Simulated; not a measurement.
# PbCrCl3, B3LYP: a self-consistent calculation at fixed positions

Program: an electronic-structure code (development build), plane waves with its own PAW datasets. The cell is a known structure type with other elements put in, at an estimated volume. It was generated, and needn't be a real material.

## Input

Lengths are in Å, energies in eV and positions fractional. Keys for the starting density, mixing and convergence are left out.

```yaml
crystal:
  lattice:
    - [4.79838719, 0.0, 0.0]
    - [0.0, 4.79838719, 0.0]
    - [0.0, 0.0, 5.10681117]
  atoms:
    - { symbol: Pb, position: [0.0, 0.0, 0.0] }
    - { symbol: Cr, position: [0.5, 0.5, 0.539], spin: 3.0 }
    - { symbol: Cl, position: [0.5, 0.5, 0.114] }
    - { symbol: Cl, position: [0.5, 0.0, 0.617] }
    - { symbol: Cl, position: [0.0, 0.5, 0.617] }
kpoints:
  mp_grid: { grid: [2, 2, 2], shift: [0, 0, 0] }
magnetization:
  spin_polarized: true
scf:
  occupations: { method: fermi_dirac }
hamiltonian:
  pseudopotentials: { kind: paw }
  xc: b3lyp
basis:
  ecutwfc: 420
```

## Result

The hybrid ran on the mesh above. Its free energy and density were then corrected to a 4×4×4 mesh, by adding the change that a BLYP run showed between the two meshes.

- Free energy: -18563.1023 eV per cell, -3712.6205 eV per atom (its zero depends on the PAW datasets)
- Valence electrons: 49
- k-points at the start of the run: 6
- Spin: collinear
- Total spin moment of the cell: about 4.2 μB

Electrons near each atom are the smooth valence density's integral over a sphere (radii in Å: Pb 1.40, Cr 1.40, Cl 1.28). The spheres may overlap, only waves up to 11 Å⁻¹ are summed, and the values aren't ionic charges. The spin moments are the program's own, from other spheres that don't overlap.

| Atom | Electrons | Spin moment, μB |
|---|---|---|
| Pb 1 | 11.74 | 0.01 |
| Cr 2 | 13.35 | 3.39 |
| Cl 3 | 6.34 | 0.01 |
| Cl 4 | 6.31 | 0.02 |
| Cl 5 | 6.31 | 0.02 |

Long-wave Fourier components of the smooth valence density, as its integral over the cell times exp(-iG·r), in electrons:

| h k l | d, Å | Re | Im |
|---|---|---|---|
| 0 0 1 | 5.107 | -4.81 | 6.64 |
| 0 1 0 | 4.798 | -6.61 | 0.00 |
| 1 0 0 | 4.798 | -6.61 | 0.00 |
| 0 1 1 | 3.497 | 15.2 | 0.34 |
| 0 1 -1 | 3.497 | 15.2 | -0.34 |
| 1 0 1 | 3.497 | 15.2 | 0.34 |
| 1 0 -1 | 3.497 | 15.2 | -0.34 |
| 1 1 0 | 3.393 | 14.3 | 0.00 |
| 1 -1 0 | 3.393 | 14.3 | 0.00 |
| 1 1 1 | 2.826 | 5.39 | -4.29 |
| 1 1 -1 | 2.826 | 5.39 | 4.29 |
| 1 -1 1 | 2.826 | 5.39 | -4.29 |
| 1 -1 -1 | 2.826 | 5.39 | 4.29 |
| 0 0 2 | 2.553 | 14.5 | -12.0 |

This state isn't known to be the ground state.
